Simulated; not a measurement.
# Ho2Cs2Se6Zn2Sb, PBE: a self-consistent calculation at fixed positions

Program: an electronic-structure code (development build), plane waves with its own PAW datasets. The cell is a crystal's, with a point defect. It was generated, and needn't be a real material.

## Input

Lengths are in Å, energies in eV and positions fractional. Keys for the starting density, mixing and convergence are left out.

```yaml
crystal:
  lattice:
    - [4.235788, -0.043206, 0.007387]
    - [2.200893, -8.124075, 0.170754]
    - [-0.019484, 0.229368, -11.300883]
  atoms:
    - { symbol: Ho, position: [0.958517, 0.012717, 0.008133] }
    - { symbol: Ho, position: [0.00291, 0.99671, 0.495621] }
    - { symbol: Cs, position: [0.720027, 0.523006, 0.751266] }
    - { symbol: Cs, position: [0.276999, 0.499783, 0.258931] }
    - { symbol: Se, position: [0.334533, 0.254656, 0.947493] }
    - { symbol: Se, position: [0.620415, 0.754064, 0.448254] }
    - { symbol: Se, position: [0.649707, 0.748469, 0.051429] }
    - { symbol: Se, position: [0.387278, 0.235235, 0.555491] }
    - { symbol: Se, position: [0.033383, 0.904935, 0.73745] }
    - { symbol: Se, position: [0.873948, 0.122617, 0.251776] }
    - { symbol: Zn, position: [0.505667, 0.084542, 0.742487] }
    - { symbol: Zn, position: [0.546527, 0.919454, 0.259907] }
    - { symbol: Sb, position: [0.721324, 0.335839, 0.469405] }
kpoints:
  mp_grid: { grid: [5, 3, 2], shift: [0.5, 0.5, 0.0] }
magnetization:
  spin_polarized: false
scf:
  occupations: { method: fermi_dirac }
  lower_state_search: "off"
hamiltonian:
  pseudopotentials: { kind: paw }
  xc: pbe
basis:
  ecutwfc: 420
```

## Result

- Free energy: -79922.8016 eV per cell, -6147.9078 eV per atom (its zero depends on the PAW datasets)
- Energy extrapolated to zero smearing: -79922.0915 eV per cell
- Valence electrons: 195
- k-points at the start of the run: 16
- Spin: not polarised

Electrons near each atom are the smooth valence density's integral over a sphere (radii in Å: Ho 1.40, Cs 1.40, Se 1.40, Zn 1.40, Sb 1.40). The spheres may overlap, only waves up to 11 Å⁻¹ are summed, and the values aren't ionic charges.

| Atom | Electrons |
|---|---|
| Ho 1 | 18.83 |
| Ho 2 | 19.02 |
| Cs 3 | 6.70 |
| Cs 4 | 6.71 |
| Se 5 | 14.98 |
| Se 6 | 15.03 |
| Se 7 | 14.95 |
| Se 8 | 15.59 |
| Se 9 | 15.07 |
| Se 10 | 15.07 |
| Zn 11 | 11.22 |
| Zn 12 | 11.10 |
| Sb 13 | 13.63 |

Long-wave Fourier components of the smooth valence density, as its integral over the cell times exp(-iG·r), in electrons:

| h k l | d, Å | Re | Im |
|---|---|---|---|
| 0 0 1 | 11.294 | -16.9 | -3.93 |
| 0 1 0 | 8.096 | 60.8 | -13.9 |
| 0 1 -1 | 6.711 | -5.79 | 6.72 |
| 0 1 1 | 6.456 | 10.8 | 9.90 |
| 0 0 2 | 5.647 | 30.7 | 2.82 |
| 0 1 -2 | 4.723 | -1.92 | -2.56 |
| 0 1 2 | 4.545 | 5.17 | -13.9 |
| 1 1 0 | 4.118 | 11.0 | 6.22 |
| 1 0 0 | 4.077 | -2.51 | 24.1 |
| 0 2 0 | 4.048 | -0.29 | 4.05 |
| 1 1 -1 | 3.885 | 0.40 | 9.10 |
| 0 2 -1 | 3.861 | 7.54 | -14.2 |
| 1 1 1 | 3.852 | -26.7 | 1.34 |
| 1 0 1 | 3.844 | 25.3 | -4.83 |

This state isn't known to be the ground state.
